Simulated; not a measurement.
# BeHg3, a composed functional: a self-consistent calculation at fixed positions

Program: an electronic-structure code (development build), plane waves with its own PAW datasets. The cell is a known structure type with other elements put in, at an estimated volume. It was generated, and needn't be a real material.

## Input

Lengths are in Å, energies in eV and positions fractional. Keys for the starting density, mixing and convergence are left out.

```yaml
crystal:
  lattice:
    - [4.408309, 0.0, 0.0]
    - [0.0, 4.408309, 0.0]
    - [0.0, 0.0, 4.408309]
  atoms:
    - { symbol: Be, position: [0.0, 0.0, 0.0] }
    - { symbol: Hg, position: [0.0, 0.5, 0.5] }
    - { symbol: Hg, position: [0.5, 0.0, 0.5] }
    - { symbol: Hg, position: [0.5, 0.5, 0.0] }
kpoints:
  mp_grid: { grid: [3, 3, 3], shift: [0, 0, 0] }
magnetization:
  spin_polarized: false
scf:
  occupations: { method: fermi_dirac }
hamiltonian:
  pseudopotentials: { kind: paw }
  xc: { exchange: pbe, correlation: pbe, exx: { coeff: 0.162 } }
basis:
  ecutwfc: 420
```

## Result

The hybrid ran on the mesh above. Its free energy and density were then corrected to a 4×4×4 mesh, by adding the change that a PBE run showed between the two meshes.

- Free energy: -41531.7719 eV per cell, -10382.9430 eV per atom (its zero depends on the PAW datasets)
- Valence electrons: 62
- k-points at the start of the run: 4
- Spin: not polarised

Electrons near each atom are the smooth valence density's integral over a sphere (radii in Å: Be 1.31, Hg 1.40). The spheres may overlap, only waves up to 11 Å⁻¹ are summed, and the values aren't ionic charges.

| Atom | Electrons |
|---|---|
| Be 1 | 1.16 |
| Hg 2 | 18.54 |
| Hg 3 | 18.54 |
| Hg 4 | 18.54 |

Long-wave Fourier components of the smooth valence density, as its integral over the cell times exp(-iG·r), in electrons:

| h k l | d, Å | Re | Im |
|---|---|---|---|
| 0 0 1 | 4.408 | -14.8 | 0.00 |
| 0 1 0 | 4.408 | -14.8 | 0.00 |
| 1 0 0 | 4.408 | -14.8 | 0.00 |
| 0 1 1 | 3.117 | -12.4 | 0.00 |
| 0 1 -1 | 3.117 | -12.4 | 0.00 |
| 1 0 1 | 3.117 | -12.4 | 0.00 |
| 1 0 -1 | 3.117 | -12.4 | 0.00 |
| 1 1 0 | 3.117 | -12.4 | 0.00 |
| 1 -1 0 | 3.117 | -12.4 | 0.00 |
| 1 1 1 | 2.545 | 32.2 | 0.00 |
| 1 1 -1 | 2.545 | 32.2 | 0.00 |
| 1 -1 1 | 2.545 | 32.2 | 0.00 |
| 1 -1 -1 | 2.545 | 32.2 | 0.00 |
| 0 0 2 | 2.204 | 26.9 | 0.00 |

This state isn't known to be the ground state.
